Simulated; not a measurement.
# La2Pd2K2C6, a composed functional: a self-consistent calculation at fixed positions

Program: an electronic-structure code (development build), plane waves with its own PAW datasets. The cell is a known structure type with other elements put in, at an estimated volume. It was generated, and needn't be a real material.

## Input

Lengths are in Å, energies in eV and positions fractional. Keys for the starting density, mixing and convergence are left out.

```yaml
crystal:
  lattice:
    - [0.0, 3.952433, 0.0]
    - [6.658421, -1.976217, 0.0]
    - [1.991008, 0.0, -7.109915]
  atoms:
    - { symbol: La, position: [0.65026, 0.30052, 0.91728] }
    - { symbol: La, position: [0.34974, 0.69948, 0.08272] }
    - { symbol: Pd, position: [0.00608, 0.01216, 0.22541] }
    - { symbol: Pd, position: [0.99392, 0.98784, 0.77459] }
    - { symbol: K, position: [0.35744, 0.71488, 0.5652] }
    - { symbol: K, position: [0.64256, 0.28512, 0.4348] }
    - { symbol: C, position: [0.8345, 0.669, 0.8642] }
    - { symbol: C, position: [0.1655, 0.331, 0.1358] }
    - { symbol: C, position: [0.4941, 0.9882, 0.797] }
    - { symbol: C, position: [0.5059, 0.0118, 0.203] }
    - { symbol: C, position: [0.151, 0.302, 0.7138] }
    - { symbol: C, position: [0.849, 0.698, 0.2862] }
kpoints:
  mp_grid: { grid: [5, 3, 3], shift: [0.0, 0.5, 0.0] }
magnetization:
  spin_polarized: false
scf:
  occupations: { method: fermi_dirac }
  lower_state_search: "off"
hamiltonian:
  pseudopotentials: { kind: paw }
  xc:
    exchange: { pbe: { weight: 1.0, kappa: 0.698, mu: 0.1598 } }
    correlation: { pbe: { weight: 1.0, beta: 0.0409 } }
basis:
  ecutwfc: 420
```

## Result

- Free energy: -30806.7297 eV per cell, -2567.2275 eV per atom (its zero depends on the PAW datasets)
- Energy extrapolated to zero smearing: -30806.5372 eV per cell
- Valence electrons: 100
- k-points at the start of the run: 23
- Spin: not polarised

Electrons near each atom are the smooth valence density's integral over a sphere (radii in Å: La 1.40, Pd 1.40, K 1.40, C 1.06). The spheres may overlap, only waves up to 11 Å⁻¹ are summed, and the values aren't ionic charges.

| Atom | Electrons |
|---|---|
| La 1 | 8.58 |
| La 2 | 8.58 |
| Pd 3 | 17.96 |
| Pd 4 | 17.96 |
| K 5 | 7.98 |
| K 6 | 7.98 |
| C 7 | 3.56 |
| C 8 | 3.56 |
| C 9 | 3.74 |
| C 10 | 3.74 |
| C 11 | 3.53 |
| C 12 | 3.53 |

Long-wave Fourier components of the smooth valence density, as its integral over the cell times exp(-iG·r), in electrons:

| h k l | d, Å | Re | Im |
|---|---|---|---|
| 0 0 1 | 7.110 | 11.5 | 0.00 |
| 0 1 0 | 6.412 | 24.8 | 0.00 |
| 0 1 1 | 5.566 | 4.44 | 0.00 |
| 0 1 -1 | 4.228 | 3.57 | 0.00 |
| 1 0 0 | 3.777 | 13.2 | 0.00 |
| 1 -1 0 | 3.777 | 13.2 | 0.00 |
| 0 0 2 | 3.555 | -21.5 | 0.00 |
| 0 1 2 | 3.540 | -21.4 | 0.00 |
| 1 0 1 | 3.451 | 4.31 | 0.00 |
| 1 -1 -1 | 3.451 | 4.31 | 0.00 |
| 0 2 1 | 3.272 | 1.84 | 0.00 |
| 1 0 -1 | 3.231 | 5.09 | 0.00 |
| 1 -1 1 | 3.231 | 5.09 | 0.00 |
| 0 2 0 | 3.206 | 5.42 | 0.00 |

This state isn't known to be the ground state.
